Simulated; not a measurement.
# DyPb3, PBE: a self-consistent calculation at fixed positions

Program: an electronic-structure code (development build), plane waves with its own PAW datasets. The cell is a known structure type with other elements put in, then strained and with its atoms displaced. It was generated, and needn't be a real material.

## Input

Lengths are in Å, energies in eV and positions fractional. Keys for the starting density, mixing and convergence are left out.

```yaml
crystal:
  lattice:
    - [4.772319, 0.017861, 0.087713]
    - [0.017861, 4.846356, 0.035423]
    - [0.087713, 0.035423, 4.85784]
  atoms:
    - { symbol: Dy, position: [0.955875, 0.997809, 0.997333] }
    - { symbol: Pb, position: [0.997894, 0.512862, 0.508763] }
    - { symbol: Pb, position: [0.514339, 0.018266, 0.503472] }
    - { symbol: Pb, position: [0.512666, 0.523969, 0.998209] }
kpoints:
  mp_grid: { grid: [4, 4, 4], shift: [0.0, 0.0, 0.0] }
magnetization:
  spin_polarized: false
scf:
  occupations: { method: fermi_dirac }
  lower_state_search: "off"
hamiltonian:
  pseudopotentials: { kind: paw }
  xc: pbe
basis:
  ecutwfc: 420
```

## Result

- Free energy: -46322.3483 eV per cell, -11580.5871 eV per atom (its zero depends on the PAW datasets)
- Energy extrapolated to zero smearing: -46321.9651 eV per cell
- Valence electrons: 62
- k-points at the start of the run: 36
- Spin: not polarised

Electrons near each atom are the smooth valence density's integral over a sphere (radii in Å: Dy 1.40, Pb 1.40). The spheres may overlap, only waves up to 11 Å⁻¹ are summed, and the values aren't ionic charges.

| Atom | Electrons |
|---|---|
| Dy 1 | 17.91 |
| Pb 2 | 12.06 |
| Pb 3 | 12.07 |
| Pb 4 | 12.07 |

Long-wave Fourier components of the smooth valence density, as its integral over the cell times exp(-iG·r), in electrons:

| h k l | d, Å | Re | Im |
|---|---|---|---|
| 0 0 1 | 4.855 | 5.58 | 1.22 |
| 0 1 0 | 4.846 | 5.65 | 1.48 |
| 1 0 0 | 4.770 | 5.01 | 6.39 |
| 1 0 1 | 3.466 | 4.65 | 4.05 |
| 0 1 1 | 3.455 | 5.36 | 1.64 |
| 1 1 0 | 3.411 | 4.64 | 4.36 |
| 0 1 -1 | 3.405 | 5.40 | 1.89 |
| 1 -1 0 | 3.388 | 4.80 | 3.19 |
| 1 0 -1 | 3.342 | 4.80 | 3.14 |
| 1 1 1 | 2.840 | 32.3 | -0.25 |
| 1 -1 1 | 2.799 | 32.3 | 4.20 |
| 1 -1 -1 | 2.758 | 31.8 | 4.64 |
| 1 1 -1 | 2.745 | 31.3 | 0.30 |
| 0 0 2 | 2.428 | 28.0 | -0.38 |

This state isn't known to be the ground state.
